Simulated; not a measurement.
# Rh3Pb3, PBE: a self-consistent calculation at fixed positions

Program: an electronic-structure code (development build), plane waves with its own PAW datasets. The cell matches entry 1537877 of the Crystallography Open Database, at 1.004 times its volume per atom.

## Input

Lengths are in Å, energies in eV and positions fractional. Keys for the starting density, mixing and convergence are left out.

```yaml
crystal:
  lattice:
    - [2.843203, 4.92457, 0.0]
    - [-2.843203, 4.92457, 0.0]
    - [0.0, 0.0, 4.434555]
  atoms:
    - { symbol: Rh, position: [0.5, 0.5, 0.0] }
    - { symbol: Rh, position: [0.5, 0.0, 0.0] }
    - { symbol: Rh, position: [0.0, 0.5, 0.0] }
    - { symbol: Pb, position: [0.3333, 0.3334, 0.5] }
    - { symbol: Pb, position: [0.6666, 0.6667, 0.5] }
    - { symbol: Pb, position: [0.0, 0.0, 0.0] }
kpoints:
  mp_grid: { grid: [4, 4, 4], shift: [0.0, 0.0, 0.5] }
magnetization:
  spin_polarized: false
scf:
  occupations: { method: fermi_dirac }
  lower_state_search: "off"
hamiltonian:
  pseudopotentials: { kind: paw }
  xc: pbe
basis:
  ecutwfc: 420
```

## Result

- Free energy: -54928.2253 eV per cell, -9154.7042 eV per atom (its zero depends on the PAW datasets)
- Energy extrapolated to zero smearing: -54928.1757 eV per cell
- Valence electrons: 93
- k-points at the start of the run: 14
- Spin: not polarised

Electrons near each atom are the smooth valence density's integral over a sphere (radii in Å: Rh 1.40, Pb 1.40). The spheres may overlap, only waves up to 11 Å⁻¹ are summed, and the values aren't ionic charges.

| Atom | Electrons |
|---|---|
| Rh 1 | 16.35 |
| Rh 2 | 16.35 |
| Rh 3 | 16.35 |
| Pb 4 | 12.20 |
| Pb 5 | 12.20 |
| Pb 6 | 12.05 |

Long-wave Fourier components of the smooth valence density, as its integral over the cell times exp(-iG·r), in electrons:

| h k l | d, Å | Re | Im |
|---|---|---|---|
| 0 1 0 | 4.925 | -14.3 | 0.00 |
| 1 0 0 | 4.925 | -14.3 | 0.00 |
| 1 1 0 | 4.925 | -14.3 | 0.00 |
| 0 0 1 | 4.435 | 30.9 | 0.00 |
| 0 1 1 | 3.295 | 4.88 | 0.00 |
| 0 1 -1 | 3.295 | 4.88 | 0.00 |
| 1 0 1 | 3.295 | 4.88 | 0.00 |
| 1 0 -1 | 3.295 | 4.88 | 0.00 |
| 1 1 1 | 3.295 | 4.87 | 0.00 |
| 1 1 -1 | 3.295 | 4.87 | 0.00 |
| 1 -1 0 | 2.843 | 10.8 | 0.01 |
| 1 2 0 | 2.843 | 10.8 | 0.00 |
| 2 1 0 | 2.843 | 10.8 | 0.00 |
| 0 2 0 | 2.462 | 26.4 | 0.00 |

This state isn't known to be the ground state.
